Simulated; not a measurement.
# F6FeSn, r2SCAN: a self-consistent calculation at fixed positions

Program: an electronic-structure code (development build), plane waves with its own PAW datasets. The cell is strained, with displaced atoms. It was generated, and needn't be a real material.

## Input

Lengths are in Å, energies in eV and positions fractional. Keys for the starting density, mixing and convergence are left out.

```yaml
crystal:
  lattice:
    - [5.332787, -0.002091, 0.002909]
    - [-2.668205, 4.621338, -0.00862]
    - [-2.664409, 1.533784, 4.751846]
  atoms:
    - { symbol: F, position: [0.426853, 0.997484, 0.226828] }
    - { symbol: F, position: [0.969845, 0.164747, 0.259148] }
    - { symbol: F, position: [0.825754, 0.608063, 0.235211] }
    - { symbol: F, position: [0.59234, 0.010314, 0.758646] }
    - { symbol: F, position: [0.962505, 0.781504, 0.768151] }
    - { symbol: F, position: [0.188447, 0.418341, 0.764379] }
    - { symbol: Fe, position: [0.460873, 0.505344, 0.515008] }
    - { symbol: Sn, position: [0.999482, 0.020869, 0.962321] }
kpoints:
  mp_grid: { grid: [4, 4, 4], shift: [0.5, 0.0, 0.0] }
magnetization:
  spin_polarized: false
scf:
  occupations: { method: methfessel_paxton, width: 0.2873 }
  lower_state_search: "off"
hamiltonian:
  pseudopotentials: { kind: paw }
  xc: r2scan
total_charge: 1
basis:
  ecutwfc: 500
```

## Result

- Free energy: -15381.2000 eV per cell, -1922.6500 eV per atom (its zero depends on the PAW datasets)
- Energy extrapolated to zero smearing: -15381.1910 eV per cell
- Valence electrons: 71
- k-points at the start of the run: 32
- Spin: not polarised

Electrons near each atom are the smooth valence density's integral over a sphere (radii in Å: F 0.96, Fe 1.40, Sn 1.40). The spheres may overlap, only waves up to 11 Å⁻¹ are summed, and the values aren't ionic charges.

| Atom | Electrons |
|---|---|
| F 1 | 6.60 |
| F 2 | 6.53 |
| F 3 | 6.60 |
| F 4 | 6.70 |
| F 5 | 6.68 |
| F 6 | 6.73 |
| Fe 7 | 14.22 |
| Sn 8 | 12.75 |

Long-wave Fourier components of the smooth valence density, as its integral over the cell times exp(-iG·r), in electrons:

| h k l | d, Å | Re | Im |
|---|---|---|---|
| 0 0 1 | 4.756 | -0.18 | 3.74 |
| 0 1 0 | 4.399 | 3.77 | 0.52 |
| 1 -1 -1 | 4.392 | 3.85 | -7.15 |
| 1 0 0 | 4.392 | 4.20 | -0.01 |
| 1 -1 0 | 3.882 | 17.0 | 5.34 |
| 1 0 -1 | 3.877 | 15.8 | 2.14 |
| 0 1 1 | 3.873 | 18.0 | -1.90 |
| 0 1 -1 | 2.828 | 21.4 | 0.93 |
| 1 0 1 | 2.822 | 21.8 | 3.15 |
| 1 -1 -2 | 2.820 | 22.6 | 0.09 |
| 1 -2 -1 | 2.668 | 5.16 | 3.62 |
| 2 -1 -1 | 2.666 | 2.74 | 3.34 |
| 1 1 0 | 2.666 | 3.34 | 4.47 |
| 1 -1 1 | 2.430 | -9.04 | -0.14 |

This state isn't known to be the ground state.
